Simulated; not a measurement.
# K2As2Sn2, r2SCAN: a self-consistent calculation at fixed positions

Program: an electronic-structure code (development build), plane waves with its own PAW datasets. The cell is a known structure type with other elements put in, at an estimated volume, with no exact symmetry. It was generated, and needn't be a real material.

## Input

Lengths are in Å, energies in eV and positions fractional. Keys for the starting density, mixing and convergence are left out.

```yaml
crystal:
  lattice:
    - [4.17248393, -0.08100465, -0.05584538]
    - [-2.15639487, 3.70387368, 0.05545769]
    - [-0.17482327, 0.09953373, 13.65288137]
  atoms:
    - { symbol: K, position: [0.386208, 0.593792, 0.99292] }
    - { symbol: K, position: [0.643418, 0.326215, 0.494782] }
    - { symbol: As, position: [0.319081, 0.653634, 0.689324] }
    - { symbol: As, position: [0.672882, 0.284519, 0.17093] }
    - { symbol: Sn, position: [0.997314, 0.991128, 0.294912] }
    - { symbol: Sn, position: [0.9623, 0.934013, 0.791284] }
kpoints:
  mp_grid: { grid: [5, 5, 2], shift: [0.0, 0.5, 0.5] }
magnetization:
  spin_polarized: false
scf:
  occupations: { method: cold, width: 0.084 }
  lower_state_search: "off"
hamiltonian:
  pseudopotentials: { kind: paw }
  xc: r2scan
basis:
  ecutwfc: 500
```

## Result

- Free energy: -24893.4851 eV per cell, -4148.9142 eV per atom (its zero depends on the PAW datasets)
- Energy extrapolated to zero smearing: -24893.4851 eV per cell
- Valence electrons: 76
- k-points at the start of the run: 25
- Spin: not polarised

Electrons near each atom are the smooth valence density's integral over a sphere (radii in Å: K 1.40, As 1.40, Sn 1.40). The spheres may overlap, only waves up to 11 Å⁻¹ are summed, and the values aren't ionic charges.

| Atom | Electrons |
|---|---|
| K 1 | 7.83 |
| K 2 | 7.82 |
| As 3 | 13.98 |
| As 4 | 13.86 |
| Sn 5 | 12.08 |
| Sn 6 | 12.17 |

Long-wave Fourier components of the smooth valence density, as the integral over the cell of the density times exp(-iG·r), in electrons:

| h k l | d, Å | Re | Im |
|---|---|---|---|
| 0 0 1 | 13.648 | 1.25 | 0.90 |
| 0 0 2 | 6.824 | -23.4 | -7.22 |
| 0 0 3 | 4.549 | -0.62 | -4.38 |
| 1 -1 0 | 3.684 | 3.61 | 0.71 |
| 0 1 0 | 3.661 | 1.71 | 0.71 |
| 1 -1 -1 | 3.584 | 16.3 | 1.14 |
| 1 0 0 | 3.565 | 0.57 | 2.76 |
| 0 1 1 | 3.549 | -22.8 | -4.05 |
| 1 -1 1 | 3.530 | -12.8 | 5.76 |
| 0 1 -1 | 3.524 | 20.1 | 5.09 |
| 1 0 -1 | 3.462 | -18.0 | 0.77 |
| 1 0 1 | 3.436 | 14.5 | 0.69 |
| 0 0 4 | 3.412 | 15.2 | 6.68 |
| 1 -1 -2 | 3.283 | -8.69 | -20.6 |

This state isn't known to be the ground state.
